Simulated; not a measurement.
# Nd4Fe2InSn4, PBE: a self-consistent calculation at fixed positions

Program: an electronic-structure code (development build), plane waves with its own PAW datasets. The cell is a known structure type with other elements put in, then strained and with its atoms displaced. It was generated, and needn't be a real material.

## Input

Lengths are in Å, energies in eV and positions fractional. Keys for the starting density, mixing and convergence are left out.

```yaml
crystal:
  lattice:
    - [0.108019, 4.464229, -0.039403]
    - [8.269138, -2.032434, 0.036741]
    - [2.192542, 0.115881, -7.339272]
  atoms:
    - { symbol: Nd, position: [0.352027, 0.69107, 0.944113] }
    - { symbol: Nd, position: [0.654392, 0.308318, 0.051639] }
    - { symbol: Nd, position: [0.57527, 0.187274, 0.613998] }
    - { symbol: Nd, position: [0.421398, 0.818599, 0.378883] }
    - { symbol: Fe, position: [0.222102, 0.431486, 0.372526] }
    - { symbol: Fe, position: [0.793033, 0.558931, 0.624436] }
    - { symbol: In, position: [0.009852, 0.004185, 0.994386] }
    - { symbol: Sn, position: [0.069476, 0.136736, 0.347265] }
    - { symbol: Sn, position: [0.92479, 0.860082, 0.65796] }
    - { symbol: Sn, position: [0.196552, 0.412449, 0.723935] }
    - { symbol: Sn, position: [0.774649, 0.578504, 0.276678] }
kpoints:
  mp_grid: { grid: [4, 3, 3], shift: [0.5, 0.0, 0.5] }
magnetization:
  spin_polarized: false
scf:
  occupations: { method: fermi_dirac }
  lower_state_search: "off"
hamiltonian:
  pseudopotentials: { kind: paw }
  xc: pbe
basis:
  ecutwfc: 420
```

## Result

- Free energy: -67977.4773 eV per cell, -6179.7707 eV per atom (its zero depends on the PAW datasets)
- Energy extrapolated to zero smearing: -67976.2109 eV per cell
- Valence electrons: 157
- k-points at the start of the run: 18
- Spin: not polarised

Electrons near each atom are the smooth valence density's integral over a sphere (radii in Å: Nd 1.40, Fe 1.40, In 1.40, Sn 1.40). The spheres may overlap, only waves up to 11 Å⁻¹ are summed, and the values aren't ionic charges.

| Atom | Electrons |
|---|---|
| Nd 1 | 11.51 |
| Nd 2 | 11.51 |
| Nd 3 | 11.55 |
| Nd 4 | 11.53 |
| Fe 5 | 15.70 |
| Fe 6 | 15.68 |
| In 7 | 11.41 |
| Sn 8 | 12.47 |
| Sn 9 | 12.45 |
| Sn 10 | 12.50 |
| Sn 11 | 12.49 |

Long-wave Fourier components of the smooth valence density, as its integral over the cell times exp(-iG·r), in electrons:

| h k l | d, Å | Re | Im |
|---|---|---|---|
| 0 1 0 | 7.975 | -20.8 | -1.83 |
| 0 0 1 | 7.343 | -22.9 | 0.36 |
| 0 1 1 | 6.377 | 5.86 | 0.91 |
| 0 1 -1 | 4.770 | 15.5 | 0.58 |
| 1 0 0 | 4.342 | 12.2 | -0.03 |
| 1 -1 0 | 4.250 | 14.6 | -0.42 |
| 0 2 1 | 4.014 | -14.3 | -1.62 |
| 0 2 0 | 3.987 | 9.44 | 1.52 |
| 1 0 1 | 3.902 | -10.9 | 2.41 |
| 1 -1 -1 | 3.776 | -12.5 | 2.12 |
| 0 1 2 | 3.765 | 12.3 | 0.22 |
| 0 0 2 | 3.671 | -2.46 | 1.33 |
| 1 0 -1 | 3.592 | 3.37 | -3.18 |
| 1 -1 1 | 3.588 | 4.44 | -1.18 |

This state isn't known to be the ground state.
